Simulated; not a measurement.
# Gd2Pb6, PBE +U: a self-consistent calculation at fixed positions

Program: an electronic-structure code (development build), plane waves with its own PAW datasets. The cell matches entry 1523856 of the Crystallography Open Database, at 0.962 times its volume per atom.

## Input

Lengths are in Å, energies in eV and positions fractional. Keys for the starting density, mixing and convergence are left out.

```yaml
crystal:
  lattice:
    - [4.76645112, 0.0, 4.76645112]
    - [0.0, 4.76645112, 0.0]
    - [4.76645112, 0.0, -4.76645112]
  atoms:
    - { symbol: Gd, position: [0.0, 0.0, 0.0], spin: 7.0 }
    - { symbol: Gd, position: [0.5, 0.0, 0.5], spin: -7.0 }
    - { symbol: Pb, position: [0.25, 0.5, 0.75], spin: 0.0 }
    - { symbol: Pb, position: [0.75, 0.5, 0.25], spin: 0.0 }
    - { symbol: Pb, position: [0.0, 0.0, 0.5], spin: 0.0 }
    - { symbol: Pb, position: [0.5, 0.0, 0.0], spin: 0.0 }
    - { symbol: Pb, position: [0.25, 0.5, 0.25], spin: 0.0 }
    - { symbol: Pb, position: [0.75, 0.5, 0.75], spin: 0.0 }
kpoints:
  mp_grid: { grid: [3, 4, 3], shift: [0.5, 0.0, 0.5] }
magnetization:
  spin_polarized: true
scf:
  occupations: { method: fermi_dirac }
hamiltonian:
  pseudopotentials: { kind: paw }
  xc: pbe
  hubbard:
    projectors: all-electron-ortho-atomic
    sites: [{ species: Gd, l: f, u: 5.46, j: 0.52 }]
basis:
  ecutwfc: 420
```

## Result

- Free energy: -90104.7402 eV per cell, -11263.0925 eV per atom (its zero depends on the PAW datasets)
- Energy extrapolated to zero smearing: -90104.6738 eV per cell
- Valence electrons: 120
- k-points at the start of the run: 9
- Spin: collinear
- Total spin moment of the cell: about 0.0 μB

Electrons near each atom are the smooth valence density's integral over a sphere (radii in Å: Gd 1.40, Pb 1.40). The spheres may overlap, only waves up to 11 Å⁻¹ are summed, and the values aren't ionic charges. The spin moments are the program's own, from other spheres that don't overlap.

| Atom | Electrons | Spin moment, μB |
|---|---|---|
| Gd 1 | 15.68 | 7.18 |
| Gd 2 | 15.68 | -7.18 |
| Pb 3 | 12.10 | 0.00 |
| Pb 4 | 12.10 | 0.00 |
| Pb 5 | 12.11 | 0.00 |
| Pb 6 | 12.11 | 0.00 |
| Pb 7 | 12.10 | 0.00 |
| Pb 8 | 12.10 | 0.00 |

Long-wave Fourier components of the smooth valence density, as its integral over the cell times exp(-iG·r), in electrons:

| h k l | d, Å | Re | Im |
|---|---|---|---|
| 0 1 0 | 4.766 | 6.68 | 0.00 |
| 1 0 1 | 4.766 | 6.59 | 0.00 |
| 1 0 -1 | 4.766 | 6.59 | 0.00 |
| 0 0 2 | 3.370 | 5.85 | 0.00 |
| 1 1 1 | 3.370 | 5.83 | 0.00 |
| 1 1 -1 | 3.370 | 5.83 | 0.00 |
| 1 -1 1 | 3.370 | 5.83 | 0.00 |
| 1 -1 -1 | 3.370 | 5.83 | 0.00 |
| 2 0 0 | 3.370 | 5.85 | 0.00 |
| 0 1 2 | 2.752 | 59.8 | 0.00 |
| 0 1 -2 | 2.752 | 59.8 | 0.00 |
| 2 1 0 | 2.752 | 59.8 | 0.00 |
| 2 -1 0 | 2.752 | 59.8 | 0.00 |
| 0 2 0 | 2.383 | 50.0 | 0.00 |

This state isn't known to be the ground state.
